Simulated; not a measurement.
# CrNi, PBE: a self-consistent calculation at fixed positions

Program: an electronic-structure code (development build), plane waves with its own PAW datasets. The cell is a known structure type with other elements put in, at an estimated volume, with no exact symmetry. It was generated, and needn't be a real material.

## Input

Lengths are in Å, energies in eV and positions fractional. Keys for the starting density, mixing and convergence are left out.

```yaml
crystal:
  lattice:
    - [3.57705553, 1.85598373, 1.9432119]
    - [1.73520961, 3.65528695, 1.943334]
    - [1.73188118, 1.81537231, 3.70324479]
  atoms:
    - { symbol: Cr, position: [0.040048806, 0.006771229, 0.953827165], spin: 2.98, spin_axis: [-0.52629, 0.66873, 0.52519] }
    - { symbol: Ni, position: [0.501740347, 0.492904892, 0.503991613], spin: 1.99, spin_axis: [-0.11724, -0.06151, -0.9912] }
kpoints:
  mp_grid: { grid: [8, 8, 8], shift: [0.5, 0.0, 0.5] }
magnetization:
  noncollinear: true
  spin_orbit: false
scf:
  occupations: { method: cold, width: 0.1508 }
hamiltonian:
  pseudopotentials: { kind: paw }
  xc: pbe
basis:
  ecutwfc: 420
```

## Result

The moments were held by a constraint that the input above leaves out: spin_locking {"lock_directions": true}.

- Free energy: -9217.0945 eV per cell, -4608.5473 eV per atom (its zero depends on the PAW datasets)
- Energy extrapolated to zero smearing: -9217.0943 eV per cell
- Valence electrons: 32
- k-points at the start of the run: 256
- Spin: spinor wavefunctions, with every site's spin moment under 0.01 μB

Electrons near each atom are the smooth valence density's integral over a sphere (radii in Å: Cr 1.40, Ni 1.38). The spheres may overlap, only waves up to 11 Å⁻¹ are summed, and the values aren't ionic charges.

| Atom | Electrons |
|---|---|
| Cr 1 | 13.72 |
| Ni 2 | 17.88 |

Long-wave Fourier components of the smooth valence density, as its integral over the cell times exp(-iG·r), in electrons:

| h k l | d, Å | Re | Im |
|---|---|---|---|
| 1 1 1 | 4.228 | -4.22 | -0.18 |
| 0 1 0 | 2.189 | -4.03 | -0.81 |
| 1 0 0 | 2.189 | -4.26 | -1.67 |
| 0 0 1 | 2.166 | -4.32 | 2.31 |
| 2 2 2 | 2.114 | 17.9 | 0.13 |
| 0 1 1 | 2.102 | 17.5 | 1.89 |
| 1 0 1 | 2.091 | 17.6 | -0.13 |
| 1 1 0 | 2.079 | 17.2 | -1.60 |
| 1 2 1 | 1.824 | 15.5 | 0.24 |
| 2 1 1 | 1.817 | 15.2 | -1.50 |
| 1 1 2 | 1.806 | 15.1 | 1.48 |
| 1 2 2 | 1.676 | -3.70 | 1.01 |
| 2 1 2 | 1.665 | -3.53 | 0.42 |
| 2 2 1 | 1.663 | -3.77 | -1.89 |
